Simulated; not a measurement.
# Ba4Bi4Zn2, a composed functional: a self-consistent calculation at fixed positions

Program: an electronic-structure code (development build), plane waves with its own PAW datasets. The cell is strained, with displaced atoms. It was generated, and needn't be a real material.

## Input

Lengths are in Å, energies in eV and positions fractional. Keys for the starting density, mixing and convergence are left out.

```yaml
crystal:
  lattice:
    - [-0.096157, -0.24006, 6.584621]
    - [7.367942, -3.904606, 3.31842]
    - [7.247718, 3.478828, -3.512729]
  atoms:
    - { symbol: Ba, position: [0.300319, 0.063661, 0.658286] }
    - { symbol: Ba, position: [0.701773, 0.920448, 0.353055] }
    - { symbol: Ba, position: [0.204038, 0.661113, 0.082341] }
    - { symbol: Ba, position: [0.795745, 0.33586, 0.934194] }
    - { symbol: Bi, position: [0.293194, 0.824948, 0.405965] }
    - { symbol: Bi, position: [0.728791, 0.167035, 0.598949] }
    - { symbol: Bi, position: [0.210326, 0.405326, 0.820195] }
    - { symbol: Bi, position: [0.774609, 0.592595, 0.16342] }
    - { symbol: Zn, position: [0.233654, 0.499521, 0.491321] }
    - { symbol: Zn, position: [0.738635, 0.503032, 0.489945] }
kpoints:
  mp_grid: { grid: [2, 2, 2], shift: [0, 0, 0] }
magnetization:
  spin_polarized: false
scf:
  occupations: { method: gaussian, width: 0.2899 }
hamiltonian:
  pseudopotentials: { kind: paw }
  xc: { preset: r2scan0, exx: 0.213 }
basis:
  ecutwfc: 500
```

## Result

The hybrid ran on the mesh above. Its free energy and density were then corrected to a 4×3×3 mesh, by adding the change that an r2SCAN run showed between the two meshes.

- Free energy: -80151.9280 eV per cell, -8015.1928 eV per atom (its zero depends on the PAW datasets)
- Valence electrons: 124
- k-points at the start of the run: 8
- Spin: not polarised

Electrons near each atom are the smooth valence density's integral over a sphere (radii in Å: Ba 1.40, Bi 1.40, Zn 1.40). The spheres may overlap, only waves up to 11 Å⁻¹ are summed, and the values aren't ionic charges.

| Atom | Electrons |
|---|---|
| Ba 1 | 7.37 |
| Ba 2 | 7.36 |
| Ba 3 | 7.39 |
| Ba 4 | 7.37 |
| Bi 5 | 13.06 |
| Bi 6 | 13.05 |
| Bi 7 | 13.08 |
| Bi 8 | 13.10 |
| Zn 9 | 11.24 |
| Zn 10 | 11.28 |

Long-wave Fourier components of the smooth valence density, as its integral over the cell times exp(-iG·r), in electrons:

| h k l | d, Å | Re | Im |
|---|---|---|---|
| 0 1 1 | 7.295 | 24.0 | 1.34 |
| 0 1 0 | 6.558 | -25.5 | 0.95 |
| 0 0 1 | 6.250 | -26.0 | -0.71 |
| 1 0 -1 | 6.062 | -0.47 | -0.66 |
| 1 1 0 | 5.922 | 0.64 | -2.18 |
| 1 1 -1 | 5.012 | 2.00 | 0.22 |
| 1 0 0 | 4.664 | 0.01 | 0.58 |
| 1 2 0 | 4.168 | 20.8 | -0.22 |
| 0 2 1 | 4.135 | -18.6 | -0.52 |
| 1 0 -2 | 4.095 | -19.3 | 3.61 |
| 1 -1 -1 | 4.045 | 21.2 | -2.03 |
| 1 -1 -2 | 3.969 | -0.13 | -0.56 |
| 0 1 2 | 3.907 | -16.9 | -0.18 |
| 1 2 1 | 3.852 | 1.25 | 2.44 |

This state isn't known to be the ground state.
